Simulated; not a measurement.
# K4O6Te2, PBE: a self-consistent calculation at fixed positions

Program: an electronic-structure code (development build), plane waves with its own PAW datasets. The cell is strained, with displaced atoms. It was generated, and needn't be a real material.

## Input

Lengths are in Å, energies in eV and positions fractional. Keys for the starting density, mixing and convergence are left out.

```yaml
crystal:
  lattice:
    - [3.33843, 5.203941, -0.041491]
    - [-3.101418, 5.067102, -0.023075]
    - [-0.020733, -0.041967, 7.410534]
  atoms:
    - { symbol: K, position: [0.98902, 0.004539, 0.006249] }
    - { symbol: O, position: [0.265173, 0.125376, 0.245825] }
    - { symbol: O, position: [0.635291, 0.25664, 0.261275] }
    - { symbol: O, position: [0.097435, 0.629643, 0.26325] }
    - { symbol: O, position: [0.720348, 0.906101, 0.738053] }
    - { symbol: O, position: [0.397473, 0.708783, 0.733065] }
    - { symbol: O, position: [0.890502, 0.389127, 0.735813] }
    - { symbol: K, position: [0.337975, 0.340231, 0.62473] }
    - { symbol: K, position: [0.660378, 0.679152, 0.372122] }
    - { symbol: Te, position: [0.337921, 0.328606, 0.148223] }
    - { symbol: Te, position: [0.666316, 0.663437, 0.869728] }
    - { symbol: K, position: [0.006514, 0.008159, 0.504358] }
kpoints:
  mp_grid: { grid: [3, 4, 3], shift: [0.5, 0.5, 0.0] }
magnetization:
  spin_polarized: false
scf:
  occupations: { method: fermi_dirac }
  lower_state_search: "off"
hamiltonian:
  pseudopotentials: { kind: paw }
  xc: pbe
basis:
  ecutwfc: 420
```

## Result

- Free energy: -23517.1023 eV per cell, -1959.7585 eV per atom (its zero depends on the PAW datasets)
- Energy extrapolated to zero smearing: -23517.1023 eV per cell
- Valence electrons: 104
- k-points at the start of the run: 18
- Spin: not polarised

Electrons near each atom are the smooth valence density's integral over a sphere (radii in Å: K 1.40, O 0.95, Te 1.40). The spheres may overlap, only waves up to 11 Å⁻¹ are summed, and the values aren't ionic charges.

| Atom | Electrons |
|---|---|
| K 1 | 7.86 |
| O 2 | 5.95 |
| O 3 | 5.68 |
| O 4 | 5.63 |
| O 5 | 5.66 |
| O 6 | 5.70 |
| O 7 | 5.66 |
| K 8 | 7.86 |
| K 9 | 7.84 |
| Te 10 | 15.45 |
| Te 11 | 14.82 |
| K 12 | 7.86 |

Long-wave Fourier components of the smooth valence density, as the integral over the cell of the density times exp(-iG·r), in electrons:

| h k l | d, Å | Re | Im |
|---|---|---|---|
| 0 0 1 | 7.410 | 4.74 | -1.22 |
| 1 0 0 | 5.564 | -7.38 | 1.50 |
| 0 1 0 | 5.346 | -6.62 | -1.01 |
| 1 1 0 | 5.132 | -6.45 | 0.50 |
| 1 0 -1 | 4.473 | 14.6 | 2.11 |
| 1 0 1 | 4.426 | -20.4 | 0.42 |
| 0 1 -1 | 4.339 | 14.9 | 1.48 |
| 0 1 1 | 4.332 | -19.9 | -1.27 |
| 1 1 -1 | 4.242 | -20.7 | -1.79 |
| 1 1 1 | 4.196 | 14.0 | 0.55 |
| 0 0 2 | 3.705 | -22.3 | -1.83 |
| 1 -1 0 | 3.217 | 31.3 | 1.44 |
| 1 0 -2 | 3.099 | 37.0 | 1.07 |
| 2 1 0 | 3.078 | 29.5 | 0.33 |

This state isn't known to be the ground state.
